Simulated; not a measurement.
# Cu2O4Cs4, PBE: a self-consistent calculation at fixed positions

Program: an electronic-structure code (development build), plane waves with its own PAW datasets. The cell matches entry 1536867 of the Crystallography Open Database, at 0.979 times its volume per atom.

## Input

Lengths are in Å, energies in eV and positions fractional. Keys for the starting density, mixing and convergence are left out.

```yaml
crystal:
  lattice:
    - [0.0, 0.0, 14.45784676]
    - [3.94936854, 0.0, 0.0]
    - [0.0, 3.94936854, 0.0]
  atoms:
    - { symbol: Cu, position: [0.0, 0.0, 0.0] }
    - { symbol: Cu, position: [0.5, 0.5, 0.5] }
    - { symbol: O, position: [0.0, 0.5, 0.0] }
    - { symbol: O, position: [0.5, 0.0, 0.5] }
    - { symbol: O, position: [0.0, 0.0, 0.5] }
    - { symbol: O, position: [0.5, 0.5, 0.0] }
    - { symbol: Cs, position: [0.25, 0.5, 0.0] }
    - { symbol: Cs, position: [0.75, 0.0, 0.5] }
    - { symbol: Cs, position: [0.25, 0.0, 0.5] }
    - { symbol: Cs, position: [0.75, 0.5, 0.0] }
kpoints:
  mp_grid: { grid: [2, 5, 5], shift: [0.0, 0.0, 0.0] }
magnetization:
  spin_polarized: true
scf:
  occupations: { method: fermi_dirac, width: 0.0964 }
hamiltonian:
  pseudopotentials: { kind: paw }
  xc: pbe
basis:
  ecutwfc: 420
```

## Result

- Free energy: -38183.7265 eV per cell, -3818.3727 eV per atom (its zero depends on the PAW datasets)
- Energy extrapolated to zero smearing: -38183.6510 eV per cell
- Valence electrons: 98
- k-points at the start of the run: 26 (the crystal's symmetry wasn't imposed)
- Spin: collinear
- Total spin moment of the cell: about 0.0 μB

Electrons near each atom are the smooth valence density's integral over a sphere (radii in Å: Cu 1.40, O 0.95, Cs 1.40). The spheres may overlap, only waves up to 11 Å⁻¹ are summed, and the values aren't ionic charges. The spin moments are the program's own, from other spheres that don't overlap.

| Atom | Electrons | Spin moment, μB |
|---|---|---|
| Cu 1 | 18.79 | 0.08 |
| Cu 2 | 18.79 | -0.08 |
| O 3 | 5.43 | 0.39 |
| O 4 | 5.43 | -0.39 |
| O 5 | 5.43 | 0.39 |
| O 6 | 5.43 | -0.39 |
| Cs 7 | 7.05 | 0.00 |
| Cs 8 | 7.05 | 0.00 |
| Cs 9 | 7.05 | 0.00 |
| Cs 10 | 7.05 | 0.00 |

Long-wave Fourier components of the smooth valence density, as its integral over the cell times exp(-iG·r), in electrons:

| h k l | d, Å | Re | Im |
|---|---|---|---|
| 2 0 0 | 7.229 | 30.5 | 0.00 |
| 1 0 1 | 3.810 | 31.4 | 0.00 |
| 1 0 -1 | 3.810 | 31.4 | 0.00 |
| 1 1 0 | 3.810 | 31.4 | 0.00 |
| 1 -1 0 | 3.810 | 31.4 | 0.00 |
| 4 0 0 | 3.615 | 67.6 | 0.00 |
| 3 0 1 | 3.055 | 28.9 | 0.00 |
| 3 0 -1 | 3.055 | 28.9 | 0.00 |
| 3 1 0 | 3.055 | 28.9 | 0.00 |
| 3 -1 0 | 3.055 | 28.9 | 0.00 |
| 0 1 1 | 2.793 | 1.28 | 0.00 |
| 0 1 -1 | 2.793 | 1.28 | 0.00 |
| 2 1 1 | 2.605 | 19.2 | 0.00 |
| 2 1 -1 | 2.605 | 19.2 | 0.00 |

This state isn't known to be the ground state.
